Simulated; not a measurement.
# Gd3NGe, PBE: a self-consistent calculation at fixed positions

Program: an electronic-structure code (development build), plane waves with its own PAW datasets. The cell is a known structure type with other elements put in, then strained and with its atoms displaced. It was generated, and needn't be a real material.

## Input

Lengths are in Å, energies in eV and positions fractional. Keys for the starting density, mixing and convergence are left out.

```yaml
crystal:
  lattice:
    - [4.615629, 0.056064, -0.018438]
    - [0.056064, 4.697665, -0.067254]
    - [-0.018438, -0.067254, 4.631227]
  atoms:
    - { symbol: Gd, position: [0.478996, 0.484335, 0.978981] }
    - { symbol: Gd, position: [0.01672, 0.531816, 0.473311] }
    - { symbol: Gd, position: [0.484483, 0.016616, 0.524006] }
    - { symbol: "N", position: [0.482631, 0.506808, 0.521872] }
    - { symbol: Ge, position: [0.00387, 0.00538, 0.013205] }
kpoints:
  mp_grid: { grid: [4, 4, 4], shift: [0.5, 0.0, 0.5] }
magnetization:
  spin_polarized: false
scf:
  occupations: { method: fermi_dirac }
  lower_state_search: "off"
hamiltonian:
  pseudopotentials: { kind: paw }
  xc: pbe
basis:
  ecutwfc: 420
```

## Result

- Free energy: -32659.3946 eV per cell, -6531.8789 eV per atom (its zero depends on the PAW datasets)
- Energy extrapolated to zero smearing: -32658.3437 eV per cell
- Valence electrons: 73
- k-points at the start of the run: 32
- Spin: not polarised

Electrons near each atom are the smooth valence density's integral over a sphere (radii in Å: Gd 1.40, N 1.02, Ge 1.40). The spheres may overlap, only waves up to 11 Å⁻¹ are summed, and the values aren't ionic charges.

| Atom | Electrons |
|---|---|
| Gd 1 | 16.16 |
| Gd 2 | 16.12 |
| Gd 3 | 16.07 |
| N 4 | 5.02 |
| Ge 5 | 12.89 |

Long-wave Fourier components of the smooth valence density, as its integral over the cell times exp(-iG·r), in electrons:

| h k l | d, Å | Re | Im |
|---|---|---|---|
| 0 1 0 | 4.695 | -6.26 | -0.28 |
| 0 0 1 | 4.630 | -6.23 | 1.24 |
| 1 0 0 | 4.614 | -6.32 | -5.46 |
| 0 1 -1 | 3.345 | 1.85 | -3.39 |
| 1 1 0 | 3.331 | 2.83 | 5.82 |
| 1 0 -1 | 3.281 | 2.56 | 7.39 |
| 1 0 1 | 3.256 | 2.96 | -5.44 |
| 1 -1 0 | 3.252 | 2.87 | -2.27 |
| 0 1 1 | 3.250 | 3.17 | -1.95 |
| 1 1 -1 | 2.738 | 33.8 | -2.52 |
| 1 -1 1 | 2.680 | 33.8 | 3.81 |
| 1 1 1 | 2.672 | 33.3 | -0.47 |
| 1 -1 -1 | 2.643 | 33.3 | 1.55 |
| 0 2 0 | 2.348 | 34.5 | -4.07 |

This state isn't known to be the ground state.
